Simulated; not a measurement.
# C, r2SCAN: a self-consistent calculation at fixed positions

Program: an electronic-structure code (development build), plane waves with its own PAW datasets. The cell is a known structure type with other elements put in, then strained and with its atoms displaced. It was generated, and needn't be a real material.

## Input

Lengths are in Å, energies in eV and positions fractional. Keys for the starting density, mixing and convergence are left out.

```yaml
crystal:
  lattice:
    - [-1.236541, 1.22952, 1.124433]
    - [1.282332, -1.277835, 1.218539]
    - [1.209906, 1.2512, -1.172748]
  atoms:
    - { symbol: C, position: [0.997271, 0.014562, 0.019386] }
kpoints:
  mp_grid: { grid: [10, 10, 10], shift: [0.5, 0.5, 0.5] }
magnetization:
  spin_polarized: false
scf:
  occupations: { method: fermi_dirac }
  lower_state_search: "off"
hamiltonian:
  pseudopotentials: { kind: paw }
  xc: r2scan
basis:
  ecutwfc: 500
```

## Result

- Free energy: -247.0528 eV per cell, -247.0528 eV per atom (its zero depends on the PAW datasets)
- Energy extrapolated to zero smearing: -247.0459 eV per cell
- Valence electrons: 4
- k-points at the start of the run: 500
- Spin: not polarised

Electrons near each atom are the smooth valence density's integral over a sphere (radii in Å: C 1.06). The spheres may overlap, only waves up to 11 Å⁻¹ are summed, and the values aren't ionic charges.

| Atom | Electrons |
|---|---|
| C 1 | 3.36 |

Long-wave Fourier components of the smooth valence density, as its integral over the cell times exp(-iG·r), in electrons:

| h k l | d, Å | Re | Im |
|---|---|---|---|
| 1 -1 0 | 1.775 | 0.76 | 0.08 |
| 0 0 1 | 1.739 | 0.70 | -0.09 |
| 0 1 0 | 1.738 | 0.72 | -0.07 |
| 0 1 -1 | 1.736 | 0.72 | 0.02 |
| 1 0 -1 | 1.675 | 0.61 | 0.09 |
| 1 0 0 | 1.669 | 0.61 | 0.01 |
| 1 -1 -1 | 1.245 | 0.10 | 0.02 |
| 1 -1 1 | 1.239 | 0.10 | 0.00 |
| 1 1 -1 | 1.170 | 0.07 | 0.00 |
| 2 -2 0 | 0.887 | -0.02 | 0.00 |
| 0 0 2 | 0.870 | -0.02 | 0.01 |
| 2 0 -2 | 0.837 | -0.03 | -0.01 |
| 2 0 0 | 0.835 | -0.03 | 0.00 |
| 2 -2 -1 | 0.792 | -0.04 | -0.01 |

This state isn't known to be the ground state.
